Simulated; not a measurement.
# O3Sn2K2Ba2Zn2F8, r2SCAN: a self-consistent calculation at fixed positions

Program: an electronic-structure code (development build), plane waves with its own PAW datasets. The cell is a stack of two films. It was generated, and needn't be a real material.

## Input

Lengths are in Å, energies in eV and positions fractional. Keys for the starting density, mixing and convergence are left out.

```yaml
crystal:
  lattice:
    - [6.117442, -0.047729, 0.01924]
    - [0.054257, -6.993239, -0.040627]
    - [0.02852, 0.052976, 8.819872]
  atoms:
    - { symbol: O, position: [0.369886, 0.121534, 0.106609] }
    - { symbol: O, position: [0.602951, 0.872462, 0.321124] }
    - { symbol: O, position: [0.118227, 0.877456, 0.312499] }
    - { symbol: Sn, position: [0.353995, 0.103797, 0.299882] }
    - { symbol: Sn, position: [0.860885, 0.649402, 0.328394] }
    - { symbol: K, position: [0.365274, 0.628082, 0.105357] }
    - { symbol: K, position: [0.861057, 0.130889, 0.099593] }
    - { symbol: Ba, position: [0.724587, 0.033419, 0.507945] }
    - { symbol: Ba, position: [0.228084, 0.501529, 0.655177] }
    - { symbol: Zn, position: [0.19075, 0.008848, 0.800385] }
    - { symbol: Zn, position: [0.695371, 0.673754, 0.8734] }
    - { symbol: F, position: [0.985011, 0.206487, 0.734144] }
    - { symbol: F, position: [0.482792, 0.476759, 0.931229] }
    - { symbol: F, position: [0.467343, 0.144072, 0.750396] }
    - { symbol: F, position: [0.950021, 0.524272, 0.914193] }
    - { symbol: F, position: [0.876218, 0.890252, 0.816314] }
    - { symbol: F, position: [0.364847, 0.793172, 0.841898] }
    - { symbol: F, position: [0.180538, 0.906955, 0.538768] }
    - { symbol: F, position: [0.678731, 0.618756, 0.618602] }
kpoints:
  mp_grid: { grid: [3, 3, 2], shift: [0.5, 0.0, 0.0] }
magnetization:
  spin_polarized: false
scf:
  occupations: { method: gaussian, width: 0.0493 }
  lower_state_search: "off"
hamiltonian:
  pseudopotentials: { kind: paw }
  xc: r2scan
basis:
  ecutwfc: 500
```

## Result

- Free energy: -41935.2687 eV per cell, -2207.1194 eV per atom (its zero depends on the PAW datasets)
- Energy extrapolated to zero smearing: -41935.2687 eV per cell
- Valence electrons: 164
- k-points at the start of the run: 10
- Spin: not polarised

Electrons near each atom are the smooth valence density's integral over a sphere (radii in Å: O 0.95, Sn 1.40, K 1.40, Ba 1.40, Zn 1.40, F 0.96). The spheres may overlap, only waves up to 11 Å⁻¹ are summed, and the values aren't ionic charges.

| Atom | Electrons |
|---|---|
| O 1 | 5.79 |
| O 2 | 5.73 |
| O 3 | 5.56 |
| Sn 4 | 13.01 |
| Sn 5 | 12.03 |
| K 6 | 8.11 |
| K 7 | 7.80 |
| Ba 8 | 7.55 |
| Ba 9 | 7.27 |
| Zn 10 | 11.50 |
| Zn 11 | 11.47 |
| F 12 | 6.73 |
| F 13 | 6.78 |
| F 14 | 6.71 |
| F 15 | 6.71 |
| F 16 | 6.73 |
| F 17 | 6.76 |
| F 18 | 6.68 |
| F 19 | 6.67 |

Long-wave Fourier components of the smooth valence density, as its integral over the cell times exp(-iG·r), in electrons:

| h k l | d, Å | Re | Im |
|---|---|---|---|
| 0 0 1 | 8.819 | 7.36 | 17.1 |
| 0 1 0 | 6.992 | 21.1 | 21.3 |
| 1 0 0 | 6.117 | -4.09 | -4.66 |
| 0 1 -1 | 5.511 | -12.3 | 5.05 |
| 0 1 1 | 5.448 | -14.4 | -9.43 |
| 1 0 1 | 5.042 | -6.72 | 2.94 |
| 1 0 -1 | 5.011 | -7.20 | -6.43 |
| 1 1 0 | 4.640 | -12.0 | -16.9 |
| 1 -1 0 | 4.569 | 16.2 | -20.2 |
| 0 0 2 | 4.410 | -27.0 | 25.0 |
| 1 1 -1 | 4.111 | -3.23 | -18.1 |
| 1 1 1 | 4.101 | 20.6 | 5.10 |
| 1 -1 1 | 4.078 | -3.09 | 19.3 |
| 1 -1 -1 | 4.036 | 12.8 | -3.41 |

This state isn't known to be the ground state.
